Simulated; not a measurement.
# Co4F8Mg2, a composed functional: a self-consistent calculation at fixed positions

Program: an electronic-structure code (development build), plane waves with its own PAW datasets. The cell is a known structure type with other elements put in, then strained and with its atoms displaced. It was generated, and needn't be a real material.

## Input

Lengths are in Å, energies in eV and positions fractional. Keys for the starting density, mixing and convergence are left out.

```yaml
crystal:
  lattice:
    - [0.118881, 4.260591, 4.00568]
    - [4.358793, -0.132207, 4.256768]
    - [4.29067, 4.443555, -0.064083]
  atoms:
    - { symbol: Co, position: [0.647744, 0.617917, 0.600906] }
    - { symbol: Co, position: [0.134806, 0.622643, 0.639863] }
    - { symbol: Co, position: [0.604421, 0.629934, 0.140499] }
    - { symbol: Co, position: [0.648121, 0.096698, 0.612178] }
    - { symbol: F, position: [0.359355, 0.387624, 0.371718] }
    - { symbol: F, position: [0.383408, 0.85778, 0.882092] }
    - { symbol: F, position: [0.368909, 0.389361, 0.867897] }
    - { symbol: F, position: [0.870415, 0.41159, 0.867876] }
    - { symbol: F, position: [0.862023, 0.382351, 0.376615] }
    - { symbol: F, position: [0.882672, 0.887528, 0.866008] }
    - { symbol: F, position: [0.408389, 0.869356, 0.364026] }
    - { symbol: F, position: [0.858402, 0.843132, 0.418534] }
    - { symbol: Mg, position: [0.016415, 0.012618, 0.006143] }
    - { symbol: Mg, position: [0.258681, 0.25817, 0.235859] }
kpoints:
  mp_grid: { grid: [4, 4, 4], shift: [0.0, 0.0, 0.0] }
magnetization:
  spin_polarized: false
scf:
  occupations: { method: gaussian, width: 0.2494 }
  lower_state_search: "off"
hamiltonian:
  pseudopotentials: { kind: paw }
  xc: { exchange: r2scan, correlation: pbesol }
basis:
  ecutwfc: 500
```

## Result

- Free energy: -30886.4205 eV per cell, -2206.1729 eV per atom (its zero depends on the PAW datasets)
- Energy extrapolated to zero smearing: -30886.0142 eV per cell
- Valence electrons: 144
- k-points at the start of the run: 36
- Spin: not polarised

Electrons near each atom are the smooth valence density's integral over a sphere (radii in Å: Co 1.39, F 0.96, Mg 1.40). The spheres may overlap, only waves up to 11 Å⁻¹ are summed, and the values aren't ionic charges.

| Atom | Electrons |
|---|---|
| Co 1 | 16.92 |
| Co 2 | 16.60 |
| Co 3 | 16.59 |
| Co 4 | 16.56 |
| F 5 | 6.81 |
| F 6 | 6.83 |
| F 7 | 6.80 |
| F 8 | 6.79 |
| F 9 | 6.82 |
| F 10 | 6.78 |
| F 11 | 6.80 |
| F 12 | 6.84 |
| Mg 13 | 9.82 |
| Mg 14 | 10.19 |

Long-wave Fourier components of the smooth valence density, as its integral over the cell times exp(-iG·r), in electrons:

| h k l | d, Å | Re | Im |
|---|---|---|---|
| 0 1 0 | 5.115 | -15.1 | 17.2 |
| 0 0 1 | 5.000 | -15.6 | 11.4 |
| 1 1 1 | 4.909 | -13.2 | -13.2 |
| 1 0 0 | 4.725 | -13.1 | 13.9 |
| 1 0 1 | 4.409 | -0.19 | -1.48 |
| 0 1 1 | 4.262 | -1.02 | -1.26 |
| 1 1 0 | 4.152 | -2.50 | -0.56 |
| 0 1 -1 | 3.140 | 15.0 | -4.16 |
| 1 1 2 | 3.086 | 13.8 | -3.20 |
| 1 2 1 | 3.043 | 14.5 | -4.72 |
| 1 -1 0 | 3.043 | 14.7 | 5.93 |
| 2 1 1 | 2.917 | 13.4 | 0.20 |
| 1 0 -1 | 2.909 | 13.5 | -15.2 |
| 1 -1 1 | 2.693 | 20.7 | -25.0 |

This state isn't known to be the ground state.
